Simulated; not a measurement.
# Cd2O2Br2F2, PBE with spin-orbit coupling: a self-consistent calculation at fixed positions

Program: an electronic-structure code (development build), plane waves with its own PAW datasets. The cell is a known structure type with other elements put in, at an estimated volume. It was generated, and needn't be a real material.

## Input

Lengths are in Å, energies in eV and positions fractional. Keys for the starting density, mixing and convergence are left out.

```yaml
crystal:
  lattice:
    - [3.872611, 0.0, 0.0]
    - [-1.936305, 3.35378, 0.0]
    - [0.0, 0.0, 10.810616]
  atoms:
    - { symbol: Cd, position: [0.3333, 0.6667, 0.00791] }
    - { symbol: Cd, position: [0.6666, 0.3333, 0.50791] }
    - { symbol: O, position: [0.0, 0.0, 0.0892] }
    - { symbol: O, position: [0.0, 0.0, 0.5892] }
    - { symbol: Br, position: [0.3333, 0.6667, 0.3433] }
    - { symbol: Br, position: [0.6666, 0.3333, 0.8433] }
    - { symbol: F, position: [0.0, 0.0, 0.18] }
    - { symbol: F, position: [0.0, 0.0, 0.68] }
kpoints:
  mp_grid: { grid: [5, 5, 2], shift: [0.0, 0.0, 0.0] }
magnetization:
  noncollinear: true
  spin_orbit: true
scf:
  occupations: { method: gaussian, width: 0.1694 }
hamiltonian:
  pseudopotentials: { kind: paw_fr }
  xc: pbe
basis:
  ecutwfc: 420
```

## Result

- Free energy: -24809.7012 eV per cell, -3101.2126 eV per atom (its zero depends on the PAW datasets)
- Energy extrapolated to zero smearing: -24809.6980 eV per cell
- Valence electrons: 80
- k-points at the start of the run: 18
- Spin: spinor wavefunctions, with every site's spin moment under 0.01 μB

Electrons near each atom are the smooth valence density's integral over a sphere (radii in Å: Cd 1.40, O 0.95, Br 1.40, F 0.96). The spheres may overlap, only waves up to 11 Å⁻¹ are summed, and the values aren't ionic charges.

| Atom | Electrons |
|---|---|
| Cd 1 | 18.62 |
| Cd 2 | 18.62 |
| O 3 | 7.43 |
| O 4 | 7.43 |
| Br 5 | 6.10 |
| Br 6 | 6.10 |
| F 7 | 8.09 |
| F 8 | 8.09 |

Long-wave Fourier components of the smooth valence density, as its integral over the cell times exp(-iG·r), in electrons:

| h k l | d, Å | Re | Im |
|---|---|---|---|
| 0 0 2 | 5.405 | 27.0 | -12.8 |
| 0 1 0 | 3.354 | 2.54 | 0.00 |
| 1 0 0 | 3.354 | 2.53 | -0.01 |
| 1 -1 0 | 3.354 | 2.53 | -0.01 |
| 0 1 1 | 3.203 | 5.86 | 21.1 |
| 0 1 -1 | 3.203 | -5.86 | 21.1 |
| 1 0 1 | 3.203 | -5.85 | -21.1 |
| 1 0 -1 | 3.203 | 5.86 | -21.1 |
| 1 -1 1 | 3.203 | 5.85 | 21.1 |
| 1 -1 -1 | 3.203 | -5.86 | 21.1 |
| 0 1 2 | 2.850 | -14.8 | -16.5 |
| 0 1 -2 | 2.850 | -14.8 | 16.5 |
| 1 0 2 | 2.850 | -14.8 | -16.5 |
| 1 0 -2 | 2.850 | -14.8 | 16.5 |

This state isn't known to be the ground state.
